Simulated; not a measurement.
# Tl4Se4, a composed functional: a self-consistent calculation at fixed positions

Program: an electronic-structure code (development build), plane waves with its own PAW datasets. The cell matches entry 1010454 of the Crystallography Open Database, at 0.962 times its volume per atom.

## Input

Lengths are in Å, energies in eV and positions fractional. Keys for the starting density, mixing and convergence are left out.

```yaml
crystal:
  lattice:
    - [-3.95841494, 3.95841494, 3.45497563]
    - [3.95841494, -3.95841494, 3.45497563]
    - [3.95841494, 3.95841494, -3.45497563]
  atoms:
    - { symbol: Tl, position: [0.25, 0.25, 0.0] }
    - { symbol: Tl, position: [0.75, 0.75, 0.0] }
    - { symbol: Tl, position: [0.75, 0.25, 0.5] }
    - { symbol: Tl, position: [0.25, 0.75, 0.5] }
    - { symbol: Se, position: [0.679, 0.179, 0.858] }
    - { symbol: Se, position: [0.179, 0.321, 0.5] }
    - { symbol: Se, position: [0.321, 0.821, 0.142] }
    - { symbol: Se, position: [0.821, 0.679, 0.5] }
kpoints:
  mp_grid: { grid: [4, 4, 3], shift: [0.0, 0.0, 0.5] }
magnetization:
  spin_polarized: false
scf:
  occupations: { method: fermi_dirac }
  lower_state_search: "off"
hamiltonian:
  pseudopotentials: { kind: paw }
  xc: { exchange: { slater: 0.41, rpw86: 0.59 }, correlation: lda }
basis:
  ecutwfc: 420
```

## Result

- Free energy: -67616.4275 eV per cell, -8452.0534 eV per atom (its zero depends on the PAW datasets)
- Energy extrapolated to zero smearing: -67616.4215 eV per cell
- Valence electrons: 116
- k-points at the start of the run: 17
- Spin: not polarised

Electrons near each atom are the smooth valence density's integral over a sphere (radii in Å: Tl 1.40, Se 1.40). The spheres may overlap, only waves up to 11 Å⁻¹ are summed, and the values aren't ionic charges.

| Atom | Electrons |
|---|---|
| Tl 1 | 11.17 |
| Tl 2 | 11.17 |
| Tl 3 | 11.38 |
| Tl 4 | 11.38 |
| Se 5 | 14.99 |
| Se 6 | 14.99 |
| Se 7 | 14.99 |
| Se 8 | 14.99 |

Long-wave Fourier components of the smooth valence density, as its integral over the cell times exp(-iG·r), in electrons:

| h k l | d, Å | Re | Im |
|---|---|---|---|
| 0 0 1 | 5.598 | -10.5 | 0.00 |
| 1 -1 0 | 5.598 | -10.5 | 0.00 |
| 1 -1 1 | 3.958 | 3.32 | 0.00 |
| 1 -1 -1 | 3.958 | 3.32 | 0.00 |
| 1 1 -1 | 3.455 | 16.1 | 0.00 |
| 1 0 -2 | 3.151 | 31.7 | 0.00 |
| 1 -2 0 | 3.151 | -31.7 | 0.00 |
| 2 -1 -1 | 3.151 | -31.7 | 0.00 |
| 0 1 1 | 3.151 | 31.7 | 0.00 |
| 0 1 -2 | 3.151 | -31.7 | 0.00 |
| 1 -2 1 | 3.151 | 31.7 | 0.00 |
| 2 -1 0 | 3.151 | 31.7 | 0.00 |
| 1 0 1 | 3.151 | -31.7 | 0.00 |
| 0 2 -1 | 2.940 | -8.05 | 0.00 |

This state isn't known to be the ground state.
